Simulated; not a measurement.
# TaAgN2, r2SCAN: a self-consistent calculation at fixed positions

Program: an electronic-structure code (development build), plane waves with its own PAW datasets. The cell is a known structure type with other elements put in, at an estimated volume. It was generated, and needn't be a real material.

## Input

Lengths are in Å, energies in eV and positions fractional. Keys for the starting density, mixing and convergence are left out.

```yaml
crystal:
  lattice:
    - [3.259573, 0.0, 0.0]
    - [-1.629786, 2.822877, 0.0]
    - [0.0, -1.881915, 6.041716]
  atoms:
    - { symbol: Ta, position: [0.5, 0.0, 0.5] }
    - { symbol: Ag, position: [0.0, 0.0, 0.0] }
    - { symbol: "N", position: [0.119, 0.238, 0.357] }
    - { symbol: "N", position: [0.881, 0.762, 0.643] }
kpoints:
  mp_grid: { grid: [6, 7, 3], shift: [0.5, 0.5, 0.0] }
magnetization:
  spin_polarized: false
scf:
  occupations: { method: fermi_dirac, width: 0.0411 }
  lower_state_search: "off"
hamiltonian:
  pseudopotentials: { kind: paw }
  xc: r2scan
basis:
  ecutwfc: 500
```

## Result

- Free energy: -18319.7956 eV per cell, -4579.9489 eV per atom (its zero depends on the PAW datasets)
- Energy extrapolated to zero smearing: -18319.7956 eV per cell
- Valence electrons: 42
- k-points at the start of the run: 63
- Spin: not polarised

Electrons near each atom are the smooth valence density's integral over a sphere (radii in Å: Ta 1.40, Ag 1.40, N 1.02). The spheres may overlap, only waves up to 11 Å⁻¹ are summed, and the values aren't ionic charges.

| Atom | Electrons |
|---|---|
| Ta 1 | 11.65 |
| Ag 2 | 18.07 |
| N 3 | 5.12 |
| N 4 | 5.12 |

Long-wave Fourier components of the smooth valence density, as its integral over the cell times exp(-iG·r), in electrons:

| h k l | d, Å | Re | Im |
|---|---|---|---|
| 0 0 1 | 6.042 | 0.63 | 0.00 |
| 0 0 2 | 3.021 | 17.7 | 0.00 |
| 1 0 0 | 2.789 | 10.9 | 0.00 |
| 0 1 -1 | 2.789 | 10.9 | 0.00 |
| 1 -1 0 | 2.789 | 10.9 | 0.00 |
| 0 1 0 | 2.695 | 17.7 | 0.00 |
| 1 0 -1 | 2.695 | 17.7 | 0.00 |
| 1 -1 1 | 2.695 | 17.7 | 0.00 |
| 0 1 -2 | 2.396 | 9.70 | 0.00 |
| 1 0 1 | 2.396 | 9.70 | 0.00 |
| 1 -1 -1 | 2.396 | 9.70 | 0.00 |
| 1 0 -2 | 2.227 | 1.17 | 0.00 |
| 0 1 1 | 2.227 | 1.17 | 0.00 |
| 1 -1 2 | 2.227 | 1.17 | 0.00 |

This state isn't known to be the ground state.
